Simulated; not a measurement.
# K2Tm2S4, PBE: a self-consistent calculation at fixed positions

Program: an electronic-structure code (development build), plane waves with its own PAW datasets. The cell is strained, with displaced atoms. It was generated, and needn't be a real material.

## Input

Lengths are in Å, energies in eV and positions fractional. Keys for the starting density, mixing and convergence are left out.

```yaml
crystal:
  lattice:
    - [5.98863, 3.536113, 0.10338]
    - [-2.001166, 3.544697, -0.044468]
    - [2.131566, 1.162835, 7.076549]
  atoms:
    - { symbol: K, position: [0.995919, 0.856262, 0.97373] }
    - { symbol: K, position: [0.482976, 0.45406, 0.04607] }
    - { symbol: Tm, position: [0.038266, 0.443468, 0.462252] }
    - { symbol: Tm, position: [0.491423, 0.995453, 0.481647] }
    - { symbol: S, position: [0.192462, 0.498705, 0.732738] }
    - { symbol: S, position: [0.742775, 0.966228, 0.717629] }
    - { symbol: S, position: [0.257921, 0.993974, 0.27064] }
    - { symbol: S, position: [0.707136, 0.462913, 0.32052] }
kpoints:
  mp_grid: { grid: [3, 5, 3], shift: [0.0, 0.0, 0.0] }
magnetization:
  spin_polarized: false
scf:
  occupations: { method: fermi_dirac }
  lower_state_search: "off"
hamiltonian:
  pseudopotentials: { kind: paw }
  xc: pbe
basis:
  ecutwfc: 420
```

## Result

- Free energy: -32516.9385 eV per cell, -4064.6173 eV per atom (its zero depends on the PAW datasets)
- Energy extrapolated to zero smearing: -32516.4997 eV per cell
- Valence electrons: 88
- k-points at the start of the run: 23
- Spin: not polarised

Electrons near each atom are the smooth valence density's integral over a sphere (radii in Å: K 1.40, Tm 1.40, S 1.32). The spheres may overlap, only waves up to 11 Å⁻¹ are summed, and the values aren't ionic charges.

| Atom | Electrons |
|---|---|
| K 1 | 8.05 |
| K 2 | 7.95 |
| Tm 3 | 20.87 |
| Tm 4 | 20.87 |
| S 5 | 5.41 |
| S 6 | 5.20 |
| S 7 | 5.53 |
| S 8 | 5.44 |

Long-wave Fourier components of the smooth valence density, as its integral over the cell times exp(-iG·r), in electrons:

| h k l | d, Å | Re | Im |
|---|---|---|---|
| 0 0 1 | 7.038 | -30.6 | -7.79 |
| 1 0 0 | 6.543 | -0.58 | -6.50 |
| 1 0 1 | 5.889 | -0.68 | 7.35 |
| 1 0 -1 | 4.143 | 3.48 | -0.06 |
| 0 1 0 | 4.069 | -1.00 | -2.64 |
| 1 0 2 | 3.659 | -0.87 | 4.13 |
| 0 1 -1 | 3.558 | 1.40 | 5.05 |
| 0 0 2 | 3.519 | 30.1 | 11.9 |
| 1 1 0 | 3.496 | -25.6 | 3.47 |
| 0 1 1 | 3.488 | -6.25 | 11.7 |
| 2 0 1 | 3.446 | -17.7 | 2.38 |
| 1 -1 0 | 3.416 | -22.3 | 3.37 |
| 1 1 1 | 3.354 | 28.0 | 11.9 |
| 1 -1 1 | 3.341 | 29.1 | -9.25 |

This state isn't known to be the ground state.
